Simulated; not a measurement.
# LiZnP, a composed functional: a self-consistent calculation at fixed positions

Program: an electronic-structure code (development build), plane waves with its own PAW datasets. The cell is strained, with displaced atoms. It was generated, and needn't be a real material.

## Input

Lengths are in Å, energies in eV and positions fractional. Keys for the starting density, mixing and convergence are left out.

```yaml
crystal:
  lattice:
    - [-0.022271, 2.938248, 2.896439]
    - [2.953838, -0.006534, 2.880702]
    - [2.982047, 2.95072, -0.034743]
  atoms:
    - { symbol: Li, position: [0.738751, 0.747371, 0.748153] }
    - { symbol: Zn, position: [0.23749, 0.266953, 0.249273] }
    - { symbol: P, position: [0.996661, 0.002462, 0.014987] }
kpoints:
  mp_grid: { grid: [3, 3, 3], shift: [0, 0, 0] }
magnetization:
  spin_polarized: false
scf:
  occupations: { method: fermi_dirac }
hamiltonian:
  pseudopotentials: { kind: paw }
  xc:
    exchange: pbe
    correlation: pbe
    exx: { coeff: 0.147, omega: 0.312 }
basis:
  ecutwfc: 420
```

## Result

The hybrid ran on the mesh above. Its free energy and density were then corrected to a 5×5×5 mesh, by adding the change that a PBE run showed between the two meshes.

- Free energy: -4281.3725 eV per cell, -1427.1242 eV per atom (its zero depends on the PAW datasets)
- Valence electrons: 20
- k-points at the start of the run: 14
- Spin: not polarised

Electrons near each atom are the smooth valence density's integral over a sphere (radii in Å: Li 1.40, Zn 1.40, P 1.39). The spheres may overlap, only waves up to 11 Å⁻¹ are summed, and the values aren't ionic charges.

| Atom | Electrons |
|---|---|
| Li 1 | 2.85 |
| Zn 2 | 11.21 |
| P 3 | 4.60 |

Long-wave Fourier components of the smooth valence density, as the integral over the cell of the density times exp(-iG·r), in electrons:

| h k l | d, Å | Re | Im |
|---|---|---|---|
| 0 0 1 | 3.428 | 2.36 | -7.25 |
| 1 0 0 | 3.409 | 2.90 | -6.93 |
| 0 1 0 | 3.385 | 1.32 | -6.97 |
| 1 1 1 | 3.374 | 2.70 | 6.77 |
| 0 1 1 | 2.979 | -8.40 | 0.60 |
| 1 0 1 | 2.948 | -8.40 | -0.98 |
| 1 1 0 | 2.906 | -8.40 | 0.08 |
| 1 0 -1 | 2.098 | 8.56 | 0.63 |
| 1 1 2 | 2.097 | 8.56 | -0.02 |
| 1 -1 0 | 2.093 | 8.44 | 1.33 |
| 0 1 -1 | 2.076 | 8.44 | -0.71 |
| 2 1 1 | 2.063 | 8.41 | 0.60 |
| 1 2 1 | 2.062 | 8.36 | -0.71 |
| 0 1 2 | 1.801 | 0.61 | 4.42 |

This state isn't known to be the ground state.
